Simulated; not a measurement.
# I4Pd4, PBE: a self-consistent calculation at fixed positions

Program: an electronic-structure code (development build), plane waves with its own PAW datasets. The cell is a known structure type with other elements put in, then strained and with its atoms displaced. It was generated, and needn't be a real material.

## Input

Lengths are in Å, energies in eV and positions fractional. Keys for the starting density, mixing and convergence are left out.

```yaml
crystal:
  lattice:
    - [4.517752, 0.014091, -0.148617]
    - [0.014091, 4.482874, -0.047523]
    - [-0.420183, -0.13436, 12.685746]
  atoms:
    - { symbol: I, position: [0.225528, 0.260806, 0.174921] }
    - { symbol: I, position: [0.256317, 0.253059, 0.665927] }
    - { symbol: I, position: [0.777299, 0.752452, 0.352686] }
    - { symbol: I, position: [0.7267, 0.720452, 0.852625] }
    - { symbol: Pd, position: [0.01112, 0.985647, 0.011824] }
    - { symbol: Pd, position: [0.514001, 0.990988, 0.503339] }
    - { symbol: Pd, position: [0.503323, 0.483319, 0.994787] }
    - { symbol: Pd, position: [0.042077, 0.491572, 0.504363] }
kpoints:
  mp_grid: { grid: [4, 4, 2], shift: [0.0, 0.5, 0.5] }
magnetization:
  spin_polarized: false
scf:
  occupations: { method: fermi_dirac }
  lower_state_search: "off"
hamiltonian:
  pseudopotentials: { kind: paw }
  xc: pbe
basis:
  ecutwfc: 420
```

## Result

- Free energy: -57941.7611 eV per cell, -7242.7201 eV per atom (its zero depends on the PAW datasets)
- Energy extrapolated to zero smearing: -57941.6454 eV per cell
- Valence electrons: 140
- k-points at the start of the run: 16
- Spin: not polarised

Electrons near each atom are the smooth valence density's integral over a sphere (radii in Å: I 1.40, Pd 1.40). The spheres may overlap, only waves up to 11 Å⁻¹ are summed, and the values aren't ionic charges.

| Atom | Electrons |
|---|---|
| I 1 | 15.08 |
| I 2 | 15.13 |
| I 3 | 15.14 |
| I 4 | 15.17 |
| Pd 5 | 17.13 |
| Pd 6 | 17.09 |
| Pd 7 | 17.14 |
| Pd 8 | 17.23 |

Long-wave Fourier components of the smooth valence density, as its integral over the cell times exp(-iG·r), in electrons:

| h k l | d, Å | Re | Im |
|---|---|---|---|
| 0 0 1 | 12.663 | -0.86 | -0.33 |
| 0 0 2 | 6.332 | 40.2 | 0.64 |
| 1 0 0 | 4.510 | 1.34 | -3.45 |
| 0 1 0 | 4.482 | -3.33 | -0.38 |
| 1 0 -1 | 4.340 | -0.63 | 9.45 |
| 0 1 -1 | 4.253 | -1.80 | 3.36 |
| 0 0 3 | 4.221 | -0.22 | 2.48 |
| 0 1 1 | 4.198 | -1.80 | -2.84 |
| 1 0 1 | 4.163 | -1.16 | -4.28 |
| 1 0 -2 | 3.793 | 41.5 | 7.15 |
| 0 1 -2 | 3.695 | 42.9 | 9.84 |
| 0 1 2 | 3.623 | -40.3 | 2.34 |
| 1 0 2 | 3.564 | -42.7 | -0.56 |
| 1 0 -3 | 3.188 | -0.52 | 5.92 |

This state isn't known to be the ground state.
